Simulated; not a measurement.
# Ca2, r2SCAN: a self-consistent calculation at fixed positions

Program: an electronic-structure code (development build), plane waves with its own PAW datasets. The system is an isolated atom, molecule or cluster in a periodic box.

## Input

Lengths are in Å, energies in eV and positions fractional. Keys for the starting density, mixing and convergence are left out.

```yaml
crystal:
  lattice:
    - [14.464868, 0.0, 0.0]
    - [0.0, 13.683305, 0.0]
    - [0.0, 0.0, 12.411722]
  atoms:
    - { symbol: Ca, position: [0.720026, 0.977949, 0.891649] }
    - { symbol: Ca, position: [0.914145, 0.140507, 0.837821] }
kpoints:
  mp_grid: { grid: [1, 1, 1], shift: [0.0, 0.0, 0.0] }
magnetization:
  spin_polarized: false
scf:
  occupations: { method: fermi_dirac }
  lower_state_search: "off"
hamiltonian:
  pseudopotentials: { kind: paw }
  xc: r2scan
basis:
  ecutwfc: 500
```

## Result

- Free energy: -3639.3353 eV per cell, -1819.6676 eV per atom (its zero depends on the PAW datasets)
- Energy extrapolated to zero smearing: -3639.3121 eV per cell
- Valence electrons: 20
- k-points at the start of the run: 1
- Spin: not polarised

Electrons near each atom are the smooth valence density's integral over a sphere (radii in Å: Ca 1.40). The spheres may overlap, only waves up to 11 Å⁻¹ are summed, and the values aren't ionic charges.

| Atom | Electrons |
|---|---|
| Ca 1 | 8.21 |
| Ca 2 | 8.21 |

Long-wave Fourier components of the smooth valence density, as its integral over the cell times exp(-iG·r), in electrons:

| h k l | d, Å | Re | Im |
|---|---|---|---|
| 1 0 0 | 14.465 | 6.41 | 14.3 |
| 0 1 0 | 13.683 | 15.5 | -6.04 |
| 0 0 1 | 12.412 | 12.3 | 14.0 |
| 1 1 0 | 9.940 | 5.62 | 5.53 |
| 1 -1 0 | 9.940 | 0.90 | 18.2 |
| 1 0 1 | 9.419 | -6.83 | 14.9 |
| 1 0 -1 | 9.419 | 12.3 | 3.80 |
| 0 1 1 | 9.193 | 15.1 | 7.84 |
| 0 1 -1 | 9.193 | 4.80 | -13.2 |
| 1 1 1 | 7.759 | -0.57 | 10.1 |
| 1 1 -1 | 7.759 | 4.78 | -0.35 |
| 1 -1 1 | 7.759 | -12.5 | 12.1 |
| 1 -1 -1 | 7.759 | 13.2 | 10.5 |
| 2 0 0 | 7.232 | -3.90 | 4.38 |

This state isn't known to be the ground state.
